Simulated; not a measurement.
# MoKRb2F6, r2SCAN: a self-consistent calculation at fixed positions

Program: an electronic-structure code (development build), plane waves with its own PAW datasets. The cell is disordered. It was generated, and needn't be a real material.

## Input

Lengths are in Å, energies in eV and positions fractional. Keys for the starting density, mixing and convergence are left out.

```yaml
crystal:
  lattice:
    - [5.322471, 0.986234, -0.891035]
    - [-1.752191, 5.465497, 0.028151]
    - [0.517569, -0.725003, 5.75377]
  atoms:
    - { symbol: Mo, position: [0.601711, 0.764705, 0.11919] }
    - { symbol: K, position: [0.144031, 0.918514, 0.318083] }
    - { symbol: Rb, position: [0.841665, 0.183768, 0.856863] }
    - { symbol: Rb, position: [0.356242, 0.48323, 0.619604] }
    - { symbol: F, position: [0.814295, 0.524903, 0.302413] }
    - { symbol: F, position: [0.78127, 0.720356, 0.796479] }
    - { symbol: F, position: [0.081492, 0.465298, 0.223093] }
    - { symbol: F, position: [0.059639, 0.700908, 0.901466] }
    - { symbol: F, position: [0.609656, 0.062258, 0.428206] }
    - { symbol: F, position: [0.806563, 0.73261, 0.524801] }
kpoints:
  mp_grid: { grid: [4, 3, 3], shift: [0.0, 0.0, 0.0] }
magnetization:
  spin_polarized: false
scf:
  occupations: { method: fermi_dirac, width: 0.1084 }
  lower_state_search: "off"
hamiltonian:
  pseudopotentials: { kind: paw }
  xc: r2scan
basis:
  ecutwfc: 500
```

## Result

- Free energy: -17912.5190 eV per cell, -1791.2519 eV per atom (its zero depends on the PAW datasets)
- Energy extrapolated to zero smearing: -17912.3736 eV per cell
- Valence electrons: 83
- k-points at the start of the run: 19
- Spin: not polarised

Electrons near each atom are the smooth valence density's integral over a sphere (radii in Å: Mo 1.40, K 1.40, Rb 1.40, F 0.96). The spheres may overlap, only waves up to 11 Å⁻¹ are summed, and the values aren't ionic charges.

| Atom | Electrons |
|---|---|
| Mo 1 | 12.27 |
| K 2 | 7.93 |
| Rb 3 | 7.51 |
| Rb 4 | 7.52 |
| F 5 | 6.74 |
| F 6 | 6.80 |
| F 7 | 6.73 |
| F 8 | 6.73 |
| F 9 | 6.70 |
| F 10 | 6.79 |

Long-wave Fourier components of the smooth valence density, as its integral over the cell times exp(-iG·r), in electrons:

| h k l | d, Å | Re | Im |
|---|---|---|---|
| 0 0 1 | 5.725 | -1.50 | -9.02 |
| 0 1 0 | 5.625 | -7.53 | 24.4 |
| 1 0 0 | 5.405 | 7.82 | 18.5 |
| 0 1 -1 | 4.365 | -4.03 | 6.36 |
| 1 -1 0 | 4.206 | 2.10 | 1.55 |
| 1 0 -1 | 4.181 | 7.21 | -0.37 |
| 0 1 1 | 3.734 | -0.17 | 4.65 |
| 1 0 1 | 3.720 | 2.05 | 1.28 |
| 1 1 0 | 3.648 | -15.6 | 4.41 |
| 1 -1 1 | 3.431 | -4.23 | 15.3 |
| 1 1 -1 | 3.362 | 14.2 | -14.7 |
| 1 -1 -1 | 3.349 | -1.83 | -1.18 |
| 0 0 2 | 2.862 | -6.67 | 8.15 |
| 1 1 1 | 2.854 | -9.35 | 1.36 |

This state isn't known to be the ground state.
